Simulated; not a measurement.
# O3LaV, PBE +U: a self-consistent calculation at fixed positions

Program: an electronic-structure code (development build), plane waves with its own PAW datasets. The cell is strained, with displaced atoms. It was generated, and needn't be a real material.

## Input

Lengths are in Å, energies in eV and positions fractional. Keys for the starting density, mixing and convergence are left out.

```yaml
crystal:
  lattice:
    - [3.937278, 0.04488, -0.175727]
    - [0.04488, 3.936176, -0.040191]
    - [-0.175727, -0.040191, 4.019789]
  atoms:
    - { symbol: O, position: [0.549482, 0.425235, 0.947219] }
    - { symbol: O, position: [0.03196, 0.517615, 0.481772] }
    - { symbol: O, position: [0.471631, 0.966902, 0.511842] }
    - { symbol: La, position: [0.068865, 0.009842, 0.012345] }
    - { symbol: V, position: [0.478378, 0.545945, 0.516967], spin: -0.75 }
kpoints:
  mp_grid: { grid: [5, 5, 5], shift: [0.5, 0.0, 0.5] }
magnetization:
  spin_polarized: true
scf:
  occupations: { method: fermi_dirac }
hamiltonian:
  pseudopotentials: { kind: paw }
  xc: pbe
  hubbard:
    projectors: all-electron-ortho-atomic
    sites: [{ species: V, l: d, u_eff: 2.71 }]
basis:
  ecutwfc: 420
```

## Result

- Free energy: -10867.5179 eV per cell, -2173.5036 eV per atom (its zero depends on the PAW datasets)
- Energy extrapolated to zero smearing: -10867.5105 eV per cell
- Valence electrons: 42
- k-points at the start of the run: 63
- Spin: collinear
- Total spin moment of the cell: about -2.0 μB

Electrons near each atom are the smooth valence density's integral over a sphere (radii in Å: O 0.95, La 1.40, V 1.40). The spheres may overlap, only waves up to 11 Å⁻¹ are summed, and the values aren't ionic charges. The spin moments are the program's own, from other spheres that don't overlap.

| Atom | Electrons | Spin moment, μB |
|---|---|---|
| O 1 | 5.73 | 0.00 |
| O 2 | 5.77 | -0.01 |
| O 3 | 5.86 | 0.00 |
| La 4 | 8.17 | -0.08 |
| V 5 | 14.17 | -1.15 |

Eigenvalues of the Hubbard occupation matrices (spin up; spin down):

- V 5 3d: 0.11 0.12 0.14 0.23 0.26; 0.19 0.28 0.30 0.89 0.94

Long-wave Fourier components of the smooth valence density, as the integral over the cell of the density times exp(-iG·r), in electrons:

| h k l | d, Å | Re | Im |
|---|---|---|---|
| 0 0 1 | 4.007 | -9.24 | 2.06 |
| 0 1 0 | 3.935 | -8.26 | 1.71 |
| 1 0 0 | 3.925 | -9.27 | -4.16 |
| 1 0 -1 | 2.936 | 8.12 | 5.85 |
| 0 1 -1 | 2.834 | 7.24 | -4.24 |
| 1 1 0 | 2.809 | 7.12 | -2.56 |
| 0 1 1 | 2.782 | 7.77 | -7.22 |
| 1 -1 0 | 2.749 | 4.82 | -0.53 |
| 1 0 1 | 2.689 | 6.25 | -0.67 |
| 1 1 -1 | 2.388 | 5.91 | -1.24 |
| 1 -1 -1 | 2.320 | 5.30 | -8.03 |
| 1 1 1 | 2.222 | 5.32 | 2.62 |
| 1 -1 1 | 2.218 | 5.79 | -4.75 |
| 0 0 2 | 2.004 | 15.4 | 0.72 |

This state isn't known to be the ground state.
